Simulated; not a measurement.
# BTbPd3, PBE: a self-consistent calculation at fixed positions

Program: an electronic-structure code (development build), plane waves with its own PAW datasets. The cell is a known structure type with other elements put in, then strained and with its atoms displaced. It was generated, and needn't be a real material.

## Input

Lengths are in Å, energies in eV and positions fractional. Keys for the starting density, mixing and convergence are left out.

```yaml
crystal:
  lattice:
    - [4.113831, 0.008876, -0.018659]
    - [0.008876, 4.333214, -0.023862]
    - [-0.018659, -0.023862, 4.261246]
  atoms:
    - { symbol: B, position: [0.506193, 0.482116, 0.518586] }
    - { symbol: Tb, position: [0.034006, 0.053854, 0.995721] }
    - { symbol: Pd, position: [0.948729, 0.574493, 0.558082] }
    - { symbol: Pd, position: [0.548119, 0.005463, 0.492195] }
    - { symbol: Pd, position: [0.463908, 0.529118, 0.972146] }
kpoints:
  mp_grid: { grid: [5, 4, 4], shift: [0.0, 0.5, 0.5] }
magnetization:
  spin_polarized: false
scf:
  occupations: { method: fermi_dirac }
  lower_state_search: "off"
hamiltonian:
  pseudopotentials: { kind: paw }
  xc: pbe
basis:
  ecutwfc: 420
```

## Result

- Free energy: -31014.7460 eV per cell, -6202.9492 eV per atom (its zero depends on the PAW datasets)
- Energy extrapolated to zero smearing: -31014.2972 eV per cell
- Valence electrons: 76
- k-points at the start of the run: 40
- Spin: not polarised

Electrons near each atom are the smooth valence density's integral over a sphere (radii in Å: B 1.15, Tb 1.40, Pd 1.40). The spheres may overlap, only waves up to 11 Å⁻¹ are summed, and the values aren't ionic charges.

| Atom | Electrons |
|---|---|
| B 1 | 3.44 |
| Tb 2 | 17.00 |
| Pd 3 | 17.75 |
| Pd 4 | 17.59 |
| Pd 5 | 17.62 |

Long-wave Fourier components of the smooth valence density, as its integral over the cell times exp(-iG·r), in electrons:

| h k l | d, Å | Re | Im |
|---|---|---|---|
| 0 1 0 | 4.333 | -0.96 | 3.57 |
| 0 0 1 | 4.261 | -1.17 | 7.57 |
| 1 0 0 | 4.114 | -1.94 | 2.59 |
| 0 1 -1 | 3.055 | 1.29 | 0.07 |
| 0 1 1 | 3.021 | -3.06 | -12.3 |
| 1 1 0 | 2.990 | 0.35 | 0.06 |
| 1 -1 0 | 2.977 | 4.13 | 0.63 |
| 1 0 -1 | 2.973 | 2.95 | -14.6 |
| 1 0 1 | 2.946 | 1.69 | -9.28 |
| 1 1 -1 | 2.464 | 35.3 | -8.35 |
| 1 -1 1 | 2.442 | 34.8 | 8.95 |
| 1 -1 -1 | 2.439 | 31.0 | 8.96 |
| 1 1 1 | 2.431 | 34.2 | -10.0 |
| 0 2 0 | 2.167 | 28.1 | -15.3 |

This state isn't known to be the ground state.
